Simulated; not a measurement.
# I6PdCs2, BLYP: a self-consistent calculation at fixed positions

Program: an electronic-structure code (development build), plane waves with its own PAW datasets. The cell is a known structure type with other elements put in, at an estimated volume. It was generated, and needn't be a real material.

## Input

Lengths are in Å, energies in eV and positions fractional. Keys for the starting density, mixing and convergence are left out.

```yaml
crystal:
  lattice:
    - [0.0, 5.751953, 5.751953]
    - [5.751953, 0.0, 5.751953]
    - [5.751953, 5.751953, 0.0]
  atoms:
    - { symbol: I, position: [0.7514, 0.2486, 0.2486] }
    - { symbol: I, position: [0.2486, 0.7514, 0.2486] }
    - { symbol: I, position: [0.2486, 0.7514, 0.7514] }
    - { symbol: I, position: [0.7514, 0.2486, 0.7514] }
    - { symbol: I, position: [0.2486, 0.2486, 0.7514] }
    - { symbol: I, position: [0.7514, 0.7514, 0.2486] }
    - { symbol: Pd, position: [0.0, 0.0, 0.0] }
    - { symbol: Cs, position: [0.25, 0.25, 0.25] }
    - { symbol: Cs, position: [0.75, 0.75, 0.75] }
kpoints:
  mp_grid: { grid: [3, 3, 3], shift: [0.0, 0.0, 0.0] }
magnetization:
  spin_polarized: false
scf:
  occupations: { method: fermi_dirac }
  lower_state_search: "off"
hamiltonian:
  pseudopotentials: { kind: paw }
  xc: blyp
basis:
  ecutwfc: 420
```

## Result

- Free energy: -63557.7499 eV per cell, -7061.9722 eV per atom (its zero depends on the PAW datasets)
- Energy extrapolated to zero smearing: -63557.6738 eV per cell
- Valence electrons: 138
- k-points at the start of the run: 4
- Spin: not polarised

Electrons near each atom are the smooth valence density's integral over a sphere (radii in Å: I 1.40, Pd 1.40, Cs 1.40). The spheres may overlap, only waves up to 11 Å⁻¹ are summed, and the values aren't ionic charges.

| Atom | Electrons |
|---|---|
| I 1 | 15.04 |
| I 2 | 15.04 |
| I 3 | 15.04 |
| I 4 | 15.04 |
| I 5 | 15.04 |
| I 6 | 15.04 |
| Pd 7 | 17.01 |
| Cs 8 | 6.68 |
| Cs 9 | 6.68 |

Long-wave Fourier components of the smooth valence density, as its integral over the cell times exp(-iG·r), in electrons:

| h k l | d, Å | Re | Im |
|---|---|---|---|
| 0 0 1 | 6.642 | 17.1 | 0.00 |
| 0 1 0 | 6.642 | 17.1 | 0.00 |
| 1 0 0 | 6.642 | 17.1 | 0.00 |
| 1 1 1 | 6.642 | 17.1 | 0.00 |
| 0 1 1 | 5.752 | 31.9 | 0.00 |
| 1 0 1 | 5.752 | 31.9 | 0.00 |
| 1 1 0 | 5.752 | 31.9 | 0.00 |
| 0 1 -1 | 4.067 | -1.84 | 0.00 |
| 1 0 -1 | 4.067 | -1.84 | 0.00 |
| 1 1 2 | 4.067 | -1.84 | 0.00 |
| 1 2 1 | 4.067 | -1.84 | 0.00 |
| 1 -1 0 | 4.067 | -1.84 | 0.00 |
| 2 1 1 | 4.067 | -1.84 | 0.00 |
| 0 1 2 | 3.469 | 12.6 | 0.00 |

This state isn't known to be the ground state.
